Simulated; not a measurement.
# Ta4Se8Ga, r2SCAN: a self-consistent calculation at fixed positions

Program: an electronic-structure code (development build), plane waves with its own PAW datasets. The cell is a known structure type with other elements put in, then strained and with its atoms displaced. It was generated, and needn't be a real material.

## Input

Lengths are in Å, energies in eV and positions fractional. Keys for the starting density, mixing and convergence are left out.

```yaml
crystal:
  lattice:
    - [-0.11162, 4.967827, 5.054057]
    - [5.026498, -0.054518, 4.996955]
    - [4.971839, 4.856066, 0.00014]
  atoms:
    - { symbol: Ta, position: [0.421782, 0.395664, 0.379356] }
    - { symbol: Ta, position: [0.783139, 0.424752, 0.396607] }
    - { symbol: Ta, position: [0.419903, 0.413343, 0.803799] }
    - { symbol: Ta, position: [0.385985, 0.807346, 0.405432] }
    - { symbol: Se, position: [0.681352, 0.641638, 0.611661] }
    - { symbol: Se, position: [0.051843, 0.649989, 0.62973] }
    - { symbol: Se, position: [0.619432, 0.670686, 0.092075] }
    - { symbol: Se, position: [0.628687, 0.107864, 0.604014] }
    - { symbol: Se, position: [0.171017, 0.101849, 0.146206] }
    - { symbol: Se, position: [0.609195, 0.127053, 0.137435] }
    - { symbol: Se, position: [0.174511, 0.126751, 0.544478] }
    - { symbol: Se, position: [0.14411, 0.599183, 0.117692] }
    - { symbol: Ga, position: [0.957525, 0.041726, 0.025472] }
kpoints:
  mp_grid: { grid: [3, 3, 3], shift: [0.0, 0.0, 0.5] }
magnetization:
  spin_polarized: false
scf:
  occupations: { method: fermi_dirac, width: 0.0389 }
  lower_state_search: "off"
hamiltonian:
  pseudopotentials: { kind: paw }
  xc: r2scan
basis:
  ecutwfc: 500
```

## Result

- Free energy: -87397.4967 eV per cell, -6722.8844 eV per atom (its zero depends on the PAW datasets)
- Energy extrapolated to zero smearing: -87397.4834 eV per cell
- Valence electrons: 193
- k-points at the start of the run: 14
- Spin: not polarised

Electrons near each atom are the smooth valence density's integral over a sphere (radii in Å: Ta 1.40, Se 1.40, Ga 1.40). The spheres may overlap, only waves up to 11 Å⁻¹ are summed, and the values aren't ionic charges.

| Atom | Electrons |
|---|---|
| Ta 1 | 11.73 |
| Ta 2 | 11.72 |
| Ta 3 | 11.38 |
| Ta 4 | 11.80 |
| Se 5 | 15.52 |
| Se 6 | 15.15 |
| Se 7 | 15.63 |
| Se 8 | 15.66 |
| Se 9 | 15.39 |
| Se 10 | 15.60 |
| Se 11 | 15.33 |
| Se 12 | 15.26 |
| Ga 13 | 12.41 |

Long-wave Fourier components of the smooth valence density, as its integral over the cell times exp(-iG·r), in electrons:

| h k l | d, Å | Re | Im |
|---|---|---|---|
| 1 0 0 | 5.888 | -15.1 | -2.76 |
| 0 1 0 | 5.800 | -5.44 | -4.12 |
| 1 1 1 | 5.716 | -6.49 | 6.35 |
| 0 0 1 | 5.714 | -15.4 | -18.7 |
| 0 1 1 | 5.053 | 5.04 | -7.08 |
| 1 1 0 | 5.025 | 3.57 | 0.64 |
| 1 0 1 | 4.937 | 1.95 | 1.30 |
| 1 -1 0 | 3.591 | 12.5 | -10.3 |
| 1 0 -1 | 3.583 | 16.6 | -4.77 |
| 1 2 1 | 3.543 | 12.5 | -8.17 |
| 2 1 1 | 3.542 | 20.8 | 4.68 |
| 0 1 -1 | 3.502 | 15.0 | 8.08 |
| 1 1 2 | 3.474 | 13.8 | 3.80 |
| 1 -1 -1 | 3.080 | 5.16 | 12.2 |

This state isn't known to be the ground state.
